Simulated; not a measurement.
# Si2Cd2As4, r2SCAN: a self-consistent calculation at fixed positions

Program: an electronic-structure code (development build), plane waves with its own PAW datasets. The cell is disordered. It was generated, and needn't be a real material.

## Input

Lengths are in Å, energies in eV and positions fractional. Keys for the starting density, mixing and convergence are left out.

```yaml
crystal:
  lattice:
    - [5.30451, -0.470256, 0.510362]
    - [0.125205, 6.165293, -0.57172]
    - [0.357946, 0.181707, 6.455008]
  atoms:
    - { symbol: Si, position: [0.914643, 0.177381, 0.08165] }
    - { symbol: Si, position: [0.203289, 0.465919, 0.474876] }
    - { symbol: Cd, position: [0.375899, 0.034313, 0.251622] }
    - { symbol: Cd, position: [0.310717, 0.975556, 0.754342] }
    - { symbol: As, position: [0.857824, 0.084549, 0.531928] }
    - { symbol: As, position: [0.70402, 0.660842, 0.337192] }
    - { symbol: As, position: [0.177771, 0.59584, 0.052008] }
    - { symbol: As, position: [0.607606, 0.460815, 0.745707] }
kpoints:
  mp_grid: { grid: [4, 3, 3], shift: [0.5, 0.5, 0.5] }
magnetization:
  spin_polarized: false
scf:
  occupations: { method: fermi_dirac, width: 0.0142 }
  lower_state_search: "off"
hamiltonian:
  pseudopotentials: { kind: paw }
  xc: r2scan
basis:
  ecutwfc: 500
```

## Result

- Free energy: -37267.0231 eV per cell, -4658.3779 eV per atom (its zero depends on the PAW datasets)
- Energy extrapolated to zero smearing: -37267.0208 eV per cell
- Valence electrons: 108
- k-points at the start of the run: 18
- Spin: not polarised

Electrons near each atom are the smooth valence density's integral over a sphere (radii in Å: Si 1.40, Cd 1.40, As 1.40). The spheres may overlap, only waves up to 11 Å⁻¹ are summed, and the values aren't ionic charges.

| Atom | Electrons |
|---|---|
| Si 1 | 2.72 |
| Si 2 | 2.72 |
| Cd 3 | 18.60 |
| Cd 4 | 18.54 |
| As 5 | 13.73 |
| As 6 | 13.64 |
| As 7 | 13.71 |
| As 8 | 13.62 |

Long-wave Fourier components of the smooth valence density, as the integral over the cell of the density times exp(-iG·r), in electrons:

| h k l | d, Å | Re | Im |
|---|---|---|---|
| 0 0 1 | 6.388 | -7.85 | -1.59 |
| 0 1 0 | 6.166 | 14.0 | 4.57 |
| 1 0 0 | 5.279 | -15.7 | -10.4 |
| 0 1 -1 | 4.558 | -21.3 | 7.18 |
| 1 0 1 | 4.390 | 1.37 | -25.4 |
| 0 1 1 | 4.324 | -4.78 | 5.24 |
| 1 -1 0 | 4.152 | -7.05 | -18.3 |
| 1 1 0 | 3.882 | -0.60 | -20.7 |
| 1 0 -1 | 3.810 | -0.32 | -20.5 |
| 1 -1 1 | 3.744 | -9.54 | -2.60 |
| 1 1 1 | 3.430 | 3.16 | 34.6 |
| 1 -1 -1 | 3.267 | -22.5 | -5.55 |
| 1 1 -1 | 3.216 | -9.60 | -16.6 |
| 0 0 2 | 3.194 | -23.5 | -1.34 |

This state isn't known to be the ground state.
